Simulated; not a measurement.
# Ge4Th2Ru4, PBE: a self-consistent calculation at fixed positions

Program: an electronic-structure code (development build), plane waves with its own PAW datasets. The cell is strained, with displaced atoms. It was generated, and needn't be a real material.

## Input

Lengths are in Å, energies in eV and positions fractional. Keys for the starting density, mixing and convergence are left out.

```yaml
crystal:
  lattice:
    - [-2.185547, 2.157263, 5.077948]
    - [4.358861, 0.049641, -0.026537]
    - [2.284829, 6.885445, -5.212778]
  atoms:
    - { symbol: Ge, position: [0.040031, 0.348301, 0.312983] }
    - { symbol: Ge, position: [0.544449, 0.405941, 0.807906] }
    - { symbol: Ge, position: [0.408635, 0.629449, 0.171906] }
    - { symbol: Ge, position: [0.916688, 0.595719, 0.678994] }
    - { symbol: Th, position: [0.974299, 0.954834, 0.977609] }
    - { symbol: Th, position: [0.493547, 0.973774, 0.500582] }
    - { symbol: Ru, position: [0.114788, 0.258904, 0.596138] }
    - { symbol: Ru, position: [0.605058, 0.246951, 0.131878] }
    - { symbol: Ru, position: [0.370454, 0.773874, 0.893787] }
    - { symbol: Ru, position: [0.876753, 0.700656, 0.367926] }
kpoints:
  mp_grid: { grid: [4, 5, 2], shift: [0.5, 0.0, 0.5] }
magnetization:
  spin_polarized: false
scf:
  occupations: { method: fermi_dirac }
  lower_state_search: "off"
hamiltonian:
  pseudopotentials: { kind: paw }
  xc: pbe
basis:
  ecutwfc: 420
```

## Result

- Free energy: -67166.8339 eV per cell, -6716.6834 eV per atom (its zero depends on the PAW datasets)
- Energy extrapolated to zero smearing: -67166.7265 eV per cell
- Valence electrons: 144
- k-points at the start of the run: 20
- Spin: not polarised

Electrons near each atom are the smooth valence density's integral over a sphere (radii in Å: Ge 1.40, Th 1.40, Ru 1.40). The spheres may overlap, only waves up to 11 Å⁻¹ are summed, and the values aren't ionic charges.

| Atom | Electrons |
|---|---|
| Ge 1 | 13.45 |
| Ge 2 | 13.18 |
| Ge 3 | 13.33 |
| Ge 4 | 13.11 |
| Th 5 | 8.47 |
| Th 6 | 8.42 |
| Ru 7 | 15.18 |
| Ru 8 | 15.12 |
| Ru 9 | 15.18 |
| Ru 10 | 15.18 |

Long-wave Fourier components of the smooth valence density, as the integral over the cell of the density times exp(-iG·r), in electrons:

| h k l | d, Å | Re | Im |
|---|---|---|---|
| 0 0 1 | 8.356 | -0.51 | -2.43 |
| 1 0 0 | 5.354 | 0.16 | -0.25 |
| 1 0 -1 | 5.096 | -38.2 | -1.46 |
| 0 0 2 | 4.178 | -12.2 | -0.44 |
| 1 0 1 | 4.086 | -25.1 | -4.40 |
| 1 -1 -1 | 4.024 | -15.4 | -5.34 |
| 0 1 0 | 3.990 | -23.0 | 1.14 |
| 0 1 1 | 3.870 | 1.58 | 6.19 |
| 1 -1 0 | 3.821 | -4.09 | -0.96 |
| 1 0 -2 | 3.759 | 1.51 | -9.75 |
| 1 -1 -2 | 3.457 | -3.40 | 3.66 |
| 0 1 -1 | 3.381 | 5.66 | 6.12 |
| 0 1 2 | 3.172 | 8.12 | 5.22 |
| 1 -1 1 | 3.103 | 7.33 | 4.05 |

This state isn't known to be the ground state.
